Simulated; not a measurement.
# BaMg2Li2Si2, PBE: a self-consistent calculation at fixed positions

Program: an electronic-structure code (development build), plane waves with its own PAW datasets. The cell is strained, with displaced atoms. It was generated, and needn't be a real material.

## Input

Lengths are in Å, energies in eV and positions fractional. Keys for the starting density, mixing and convergence are left out.

```yaml
crystal:
  lattice:
    - [2.292333, 3.977664, -0.003354]
    - [-2.292119, 3.97754, 0.000716]
    - [-2.29991, 1.322913, 8.707498]
  atoms:
    - { symbol: Ba, position: [0.013809, 0.005276, 0.977813] }
    - { symbol: Mg, position: [0.891678, 0.247186, 0.579088] }
    - { symbol: Mg, position: [0.184707, 0.703242, 0.402253] }
    - { symbol: Li, position: [0.436275, 0.150243, 0.303668] }
    - { symbol: Li, position: [0.53718, 0.864574, 0.718705] }
    - { symbol: Si, position: [0.750378, 0.456088, 0.285169] }
    - { symbol: Si, position: [0.223445, 0.532474, 0.734729] }
kpoints:
  mp_grid: { grid: [5, 5, 2], shift: [0.0, 0.5, 0.5] }
magnetization:
  spin_polarized: false
scf:
  occupations: { method: fermi_dirac, width: 0.0497 }
  lower_state_search: "off"
hamiltonian:
  pseudopotentials: { kind: paw }
  xc: pbe
basis:
  ecutwfc: 420
```

## Result

- Free energy: -11479.9689 eV per cell, -1639.9956 eV per atom (its zero depends on the PAW datasets)
- Energy extrapolated to zero smearing: -11479.9675 eV per cell
- Valence electrons: 44
- k-points at the start of the run: 25
- Spin: not polarised

Electrons near each atom are the smooth valence density's integral over a sphere (radii in Å: Ba 1.40, Mg 1.40, Li 1.40, Si 1.40). The spheres may overlap, only waves up to 11 Å⁻¹ are summed, and the values aren't ionic charges.

| Atom | Electrons |
|---|---|
| Ba 1 | 7.37 |
| Mg 2 | 8.99 |
| Mg 3 | 8.98 |
| Li 4 | 2.81 |
| Li 5 | 2.81 |
| Si 6 | 3.24 |
| Si 7 | 3.19 |

Long-wave Fourier components of the smooth valence density, as its integral over the cell times exp(-iG·r), in electrons:

| h k l | d, Å | Re | Im |
|---|---|---|---|
| 0 0 1 | 8.706 | -10.1 | 0.43 |
| 0 0 2 | 4.353 | 4.27 | 3.55 |
| 1 1 0 | 3.933 | 13.3 | -1.60 |
| 0 1 1 | 3.928 | 10.7 | 3.16 |
| 1 0 0 | 3.926 | 10.7 | -3.00 |
| 1 1 1 | 3.804 | 0.67 | -0.13 |
| 1 0 -1 | 3.802 | 1.83 | -0.91 |
| 0 1 0 | 3.799 | 1.63 | -0.77 |
| 1 1 -1 | 3.398 | -8.65 | 1.44 |
| 0 1 2 | 3.395 | -7.03 | -3.04 |
| 1 0 1 | 3.391 | -6.70 | 2.79 |
| 1 0 -2 | 3.165 | 0.51 | 1.62 |
| 1 1 2 | 3.164 | 1.09 | 0.27 |
| 0 1 -1 | 3.160 | 1.08 | -1.08 |

This state isn't known to be the ground state.
